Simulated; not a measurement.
# AlS2Li, r2SCAN: a self-consistent calculation at fixed positions

Program: an electronic-structure code (development build), plane waves with its own PAW datasets. The cell is a known structure type with other elements put in, at an estimated volume. It was generated, and needn't be a real material.

## Input

Lengths are in Å, energies in eV and positions fractional. Keys for the starting density, mixing and convergence are left out.

```yaml
crystal:
  lattice:
    - [1.756966, 3.04315, 0.0]
    - [-1.756966, 3.04315, 0.0]
    - [0.0, 0.0, 6.120911]
  atoms:
    - { symbol: Al, position: [0.0, 0.0, 0.0] }
    - { symbol: S, position: [0.3333, 0.3334, 0.2247] }
    - { symbol: S, position: [0.6667, 0.6666, 0.7753] }
    - { symbol: Li, position: [0.0, 0.0, 0.5] }
kpoints:
  mp_grid: { grid: [6, 6, 3], shift: [0.0, 0.0, 0.5] }
magnetization:
  spin_polarized: false
scf:
  occupations: { method: cold, width: 0.0309 }
  lower_state_search: "off"
hamiltonian:
  pseudopotentials: { kind: paw }
  xc: r2scan
basis:
  ecutwfc: 500
```

## Result

- Free energy: -2562.7713 eV per cell, -640.6928 eV per atom (its zero depends on the PAW datasets)
- Energy extrapolated to zero smearing: -2562.7713 eV per cell
- Valence electrons: 18
- k-points at the start of the run: 34
- Spin: not polarised

Electrons near each atom are the smooth valence density's integral over a sphere (radii in Å: Al 1.40, S 1.32, Li 1.40). The spheres may overlap, only waves up to 11 Å⁻¹ are summed, and the values aren't ionic charges.

| Atom | Electrons |
|---|---|
| Al 1 | 2.19 |
| S 2 | 5.49 |
| S 3 | 5.49 |
| Li 4 | 2.66 |

Long-wave Fourier components of the smooth valence density, as the integral over the cell of the density times exp(-iG·r), in electrons:

| h k l | d, Å | Re | Im |
|---|---|---|---|
| 0 0 1 | 6.121 | 1.01 | 0.00 |
| 0 0 2 | 3.061 | -2.96 | 0.00 |
| 0 1 0 | 3.043 | -0.46 | 0.00 |
| 1 1 0 | 3.043 | -0.45 | 0.00 |
| 1 0 0 | 3.043 | -0.45 | 0.00 |
| 0 1 1 | 2.725 | -5.68 | 0.00 |
| 0 1 -1 | 2.725 | 1.96 | 0.00 |
| 1 1 1 | 2.725 | 1.96 | 0.00 |
| 1 1 -1 | 2.725 | -5.68 | 0.00 |
| 1 0 1 | 2.725 | -5.68 | 0.00 |
| 1 0 -1 | 2.725 | 1.96 | 0.00 |
| 0 1 2 | 2.158 | 1.82 | 0.00 |
| 0 1 -2 | 2.158 | 3.14 | 0.00 |
| 1 1 2 | 2.158 | 3.14 | 0.00 |

This state isn't known to be the ground state.
